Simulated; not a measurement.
# ScMn4Al8, PBE: a self-consistent calculation at fixed positions

Program: an electronic-structure code (development build), plane waves with its own PAW datasets. The cell is strained, with displaced atoms. It was generated, and needn't be a real material.

## Input

Lengths are in Å, energies in eV and positions fractional. Keys for the starting density, mixing and convergence are left out.

```yaml
crystal:
  lattice:
    - [-0.004674, -0.001323, 5.141071]
    - [4.4571, -4.462914, 2.567632]
    - [4.463029, 4.464167, -2.575732]
  atoms:
    - { symbol: Sc, position: [0.007573, 0.998126, 0.97817] }
    - { symbol: Mn, position: [0.528617, 0.935721, 0.524185] }
    - { symbol: Mn, position: [0.552979, 0.46891, 0.97824] }
    - { symbol: Mn, position: [0.992222, 0.030513, 0.531132] }
    - { symbol: Mn, position: [0.975244, 0.51665, 0.998451] }
    - { symbol: Al, position: [0.506473, 0.771432, 0.810192] }
    - { symbol: Al, position: [0.28148, 0.237608, 0.757911] }
    - { symbol: Al, position: [0.488701, 0.245364, 0.253961] }
    - { symbol: Al, position: [0.800089, 0.778717, 0.2533] }
    - { symbol: Al, position: [0.035978, 0.353929, 0.364853] }
    - { symbol: Al, position: [0.349225, 0.69794, 0.36845] }
    - { symbol: Al, position: [0.966043, 0.716917, 0.68789] }
    - { symbol: Al, position: [0.649588, 0.364638, 0.641284] }
kpoints:
  mp_grid: { grid: [4, 3, 3], shift: [0.5, 0.0, 0.5] }
magnetization:
  spin_polarized: false
scf:
  occupations: { method: fermi_dirac }
  lower_state_search: "off"
hamiltonian:
  pseudopotentials: { kind: paw }
  xc: pbe
basis:
  ecutwfc: 420
```

## Result

- Free energy: -22030.8874 eV per cell, -1694.6836 eV per atom (its zero depends on the PAW datasets)
- Energy extrapolated to zero smearing: -22030.6553 eV per cell
- Valence electrons: 95
- k-points at the start of the run: 18
- Spin: not polarised

Electrons near each atom are the smooth valence density's integral over a sphere (radii in Å: Sc 1.40, Mn 1.40, Al 1.40). The spheres may overlap, only waves up to 11 Å⁻¹ are summed, and the values aren't ionic charges.

| Atom | Electrons |
|---|---|
| Sc 1 | 9.45 |
| Mn 2 | 15.04 |
| Mn 3 | 14.73 |
| Mn 4 | 14.79 |
| Mn 5 | 14.79 |
| Al 6 | 2.53 |
| Al 7 | 2.33 |
| Al 8 | 2.20 |
| Al 9 | 2.32 |
| Al 10 | 2.13 |
| Al 11 | 2.47 |
| Al 12 | 2.57 |
| Al 13 | 2.32 |

Long-wave Fourier components of the smooth valence density, as its integral over the cell times exp(-iG·r), in electrons:

| h k l | d, Å | Re | Im |
|---|---|---|---|
| 0 0 1 | 6.310 | 5.42 | 8.42 |
| 0 1 0 | 6.309 | 5.56 | 2.46 |
| 0 1 -1 | 4.463 | -38.4 | -6.63 |
| 0 1 1 | 4.460 | -38.9 | 0.34 |
| 1 0 -1 | 4.458 | 8.60 | 3.15 |
| 1 1 -1 | 4.456 | 4.61 | -1.61 |
| 1 0 0 | 4.454 | 7.33 | 8.50 |
| 1 1 0 | 4.451 | 6.35 | -6.54 |
| 0 0 2 | 3.155 | 44.5 | -1.59 |
| 1 0 -2 | 3.155 | 6.35 | 9.11 |
| 1 1 -2 | 3.155 | 6.58 | -10.0 |
| 0 2 0 | 3.154 | 40.4 | 6.78 |
| 1 -1 -1 | 3.154 | 4.24 | -20.0 |
| 1 -1 0 | 3.153 | 7.48 | -0.45 |

This state isn't known to be the ground state.
